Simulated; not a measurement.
# Cd7I4, PBE: a self-consistent calculation at fixed positions

Program: an electronic-structure code (development build), plane waves with its own PAW datasets. The cell is a crystal's, with a point defect. It was generated, and needn't be a real material.

## Input

Lengths are in Å, energies in eV and positions fractional. Keys for the starting density, mixing and convergence are left out.

```yaml
crystal:
  lattice:
    - [3.190736, 5.48508, -0.01772]
    - [-3.15295, 5.463264, 0.021338]
    - [-0.063323, 0.003387, 10.316275]
  atoms:
    - { symbol: Cd, position: [0.02885, 0.940966, 0.510452] }
    - { symbol: Cd, position: [0.848192, 0.831281, 0.245404] }
    - { symbol: Cd, position: [0.180722, 0.660277, 0.738819] }
    - { symbol: Cd, position: [0.311146, 0.856261, 0.234045] }
    - { symbol: Cd, position: [0.199902, 0.145464, 0.760018] }
    - { symbol: Cd, position: [0.812295, 0.350723, 0.255485] }
    - { symbol: Cd, position: [0.655117, 0.172191, 0.743391] }
    - { symbol: I, position: [0.36324, 0.294931, 0.057221] }
    - { symbol: I, position: [0.671728, 0.673422, 0.55544] }
    - { symbol: I, position: [0.336515, 0.310855, 0.433316] }
    - { symbol: I, position: [0.685971, 0.654013, 0.917912] }
kpoints:
  mp_grid: { grid: [3, 4, 2], shift: [0.5, 0.5, 0.0] }
magnetization:
  spin_polarized: false
scf:
  occupations: { method: fermi_dirac }
  lower_state_search: "off"
hamiltonian:
  pseudopotentials: { kind: paw }
  xc: pbe
basis:
  ecutwfc: 420
```

## Result

- Free energy: -87832.6692 eV per cell, -7984.7881 eV per atom (its zero depends on the PAW datasets)
- Energy extrapolated to zero smearing: -87832.5565 eV per cell
- Valence electrons: 208
- k-points at the start of the run: 12
- Spin: not polarised

Electrons near each atom are the smooth valence density's integral over a sphere (radii in Å: Cd 1.40, I 1.40). The spheres may overlap, only waves up to 11 Å⁻¹ are summed, and the values aren't ionic charges.

| Atom | Electrons |
|---|---|
| Cd 1 | 18.61 |
| Cd 2 | 18.55 |
| Cd 3 | 18.59 |
| Cd 4 | 18.55 |
| Cd 5 | 18.55 |
| Cd 6 | 18.53 |
| Cd 7 | 18.56 |
| I 8 | 15.03 |
| I 9 | 15.04 |
| I 10 | 15.04 |
| I 11 | 15.03 |

Long-wave Fourier components of the smooth valence density, as its integral over the cell times exp(-iG·r), in electrons:

| h k l | d, Å | Re | Im |
|---|---|---|---|
| 0 0 1 | 10.316 | -19.0 | 2.50 |
| 1 0 0 | 5.505 | 1.13 | -4.23 |
| 1 1 0 | 5.474 | 2.90 | 4.20 |
| 0 1 0 | 5.472 | 10.6 | 4.14 |
| 0 0 2 | 5.158 | -47.2 | -2.96 |
| 1 0 -1 | 4.878 | -29.9 | 6.25 |
| 0 1 1 | 4.856 | -4.44 | -8.39 |
| 1 1 1 | 4.837 | -27.4 | -6.43 |
| 1 0 1 | 4.836 | -4.88 | -3.35 |
| 1 1 -1 | 4.834 | -5.36 | -3.30 |
| 0 1 -1 | 4.812 | -21.1 | -6.42 |
| 1 0 -2 | 3.783 | -9.94 | 0.66 |
| 0 1 2 | 3.774 | -9.21 | -4.01 |
| 1 1 2 | 3.755 | -13.1 | -5.01 |

This state isn't known to be the ground state.
